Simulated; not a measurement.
# MgIr, r2SCAN: a self-consistent calculation at fixed positions

Program: an electronic-structure code (development build), plane waves with its own PAW datasets. The cell is a known structure type with other elements put in, at an estimated volume. It was generated, and needn't be a real material.

## Input

Lengths are in Å, energies in eV and positions fractional. Keys for the starting density, mixing and convergence are left out.

```yaml
crystal:
  lattice:
    - [3.09678, 0.0, 0.0]
    - [0.0, 3.09678, 0.0]
    - [0.0, 0.0, 3.09678]
  atoms:
    - { symbol: Mg, position: [0.5, 0.5, 0.5] }
    - { symbol: Ir, position: [0.0, 0.0, 0.0] }
kpoints:
  mp_grid: { grid: [6, 6, 6], shift: [0.5, 0.5, 0.5] }
magnetization:
  spin_polarized: false
scf:
  occupations: { method: cold, width: 0.0225 }
  lower_state_search: "off"
hamiltonian:
  pseudopotentials: { kind: paw }
  xc: r2scan
basis:
  ecutwfc: 500
```

## Result

- Free energy: -13875.6523 eV per cell, -6937.8261 eV per atom (its zero depends on the PAW datasets)
- Energy extrapolated to zero smearing: -13875.6520 eV per cell
- Valence electrons: 27
- k-points at the start of the run: 10
- Spin: not polarised

Electrons near each atom are the smooth valence density's integral over a sphere (radii in Å: Mg 1.40, Ir 1.40). The spheres may overlap, only waves up to 11 Å⁻¹ are summed, and the values aren't ionic charges.

| Atom | Electrons |
|---|---|
| Mg 1 | 9.55 |
| Ir 2 | 15.95 |

Long-wave Fourier components of the smooth valence density, as the integral over the cell of the density times exp(-iG·r), in electrons:

| h k l | d, Å | Re | Im |
|---|---|---|---|
| 0 0 1 | 3.097 | 3.05 | 0.00 |
| 0 1 0 | 3.097 | 3.05 | 0.00 |
| 1 0 0 | 3.097 | 3.05 | 0.00 |
| 0 1 1 | 2.190 | 12.7 | 0.00 |
| 0 1 -1 | 2.190 | 12.7 | 0.00 |
| 1 0 1 | 2.190 | 12.7 | 0.00 |
| 1 0 -1 | 2.190 | 12.7 | 0.00 |
| 1 1 0 | 2.190 | 12.7 | 0.00 |
| 1 -1 0 | 2.190 | 12.7 | 0.00 |
| 1 1 1 | 1.788 | -0.75 | 0.00 |
| 1 1 -1 | 1.788 | -0.75 | 0.00 |
| 1 -1 1 | 1.788 | -0.75 | 0.00 |
| 1 -1 -1 | 1.788 | -0.75 | 0.00 |
| 0 0 2 | 1.548 | 7.83 | 0.00 |

This state isn't known to be the ground state.
